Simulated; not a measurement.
# K2Ce2Mn2, PBE0: a self-consistent calculation at fixed positions

Program: an electronic-structure code (development build), plane waves with its own PAW datasets. The cell is a known structure type with other elements put in, at an estimated volume. It was generated, and needn't be a real material.

## Input

Lengths are in Å, energies in eV and positions fractional. Keys for the starting density, mixing and convergence are left out.

```yaml
crystal:
  lattice:
    - [4.668305, 0.0, 0.0]
    - [0.0, 4.668305, 0.0]
    - [0.0, 0.0, 8.189956]
  atoms:
    - { symbol: K, position: [0.0, 0.5, 0.656] }
    - { symbol: K, position: [0.5, 0.0, 0.344] }
    - { symbol: Ce, position: [0.0, 0.5, 0.196] }
    - { symbol: Ce, position: [0.5, 0.0, 0.804] }
    - { symbol: Mn, position: [0.0, 0.0, 0.0] }
    - { symbol: Mn, position: [0.5, 0.5, 0.0] }
kpoints:
  mp_grid: { grid: [3, 3, 1], shift: [0, 0, 0] }
magnetization:
  spin_polarized: false
scf:
  occupations: { method: gaussian, width: 0.0105 }
hamiltonian:
  pseudopotentials: { kind: paw }
  xc: pbe0
basis:
  ecutwfc: 420
```

## Result

The hybrid ran on the mesh above. Its free energy and density were then corrected to a 4×4×3 mesh, by adding the change that a PBE run showed between the two meshes.

- Free energy: -24017.8652 eV per cell, -4002.9775 eV per atom (its zero depends on the PAW datasets)
- Valence electrons: 72
- Spin: not polarised

Electrons near each atom are the smooth valence density's integral over a sphere (radii in Å: K 1.40, Ce 1.40, Mn 1.40). The spheres may overlap, only waves up to 11 Å⁻¹ are summed, and the values aren't ionic charges.

| Atom | Electrons |
|---|---|
| K 1 | 7.90 |
| K 2 | 7.90 |
| Ce 3 | 9.38 |
| Ce 4 | 9.38 |
| Mn 5 | 14.36 |
| Mn 6 | 14.36 |

Long-wave Fourier components of the smooth valence density, as its integral over the cell times exp(-iG·r), in electrons:

| h k l | d, Å | Re | Im |
|---|---|---|---|
| 0 0 1 | 8.190 | 26.5 | 0.00 |
| 0 0 2 | 4.095 | 9.22 | 0.00 |
| 0 1 1 | 4.056 | 0.00 | 2.25 |
| 0 1 -1 | 4.056 | 0.00 | -2.25 |
| 1 0 1 | 4.056 | 0.00 | -2.25 |
| 1 0 -1 | 4.056 | 0.00 | 2.25 |
| 1 1 0 | 3.301 | 0.79 | 0.00 |
| 1 -1 0 | 3.301 | 0.79 | 0.00 |
| 0 1 2 | 3.078 | 0.00 | 15.4 |
| 0 1 -2 | 3.078 | 0.00 | -15.4 |
| 1 0 2 | 3.078 | 0.00 | -15.4 |
| 1 0 -2 | 3.078 | 0.00 | 15.4 |
| 1 1 1 | 3.062 | 23.6 | -0.01 |
| 1 1 -1 | 3.062 | 23.6 | 0.01 |

This state isn't known to be the ground state.
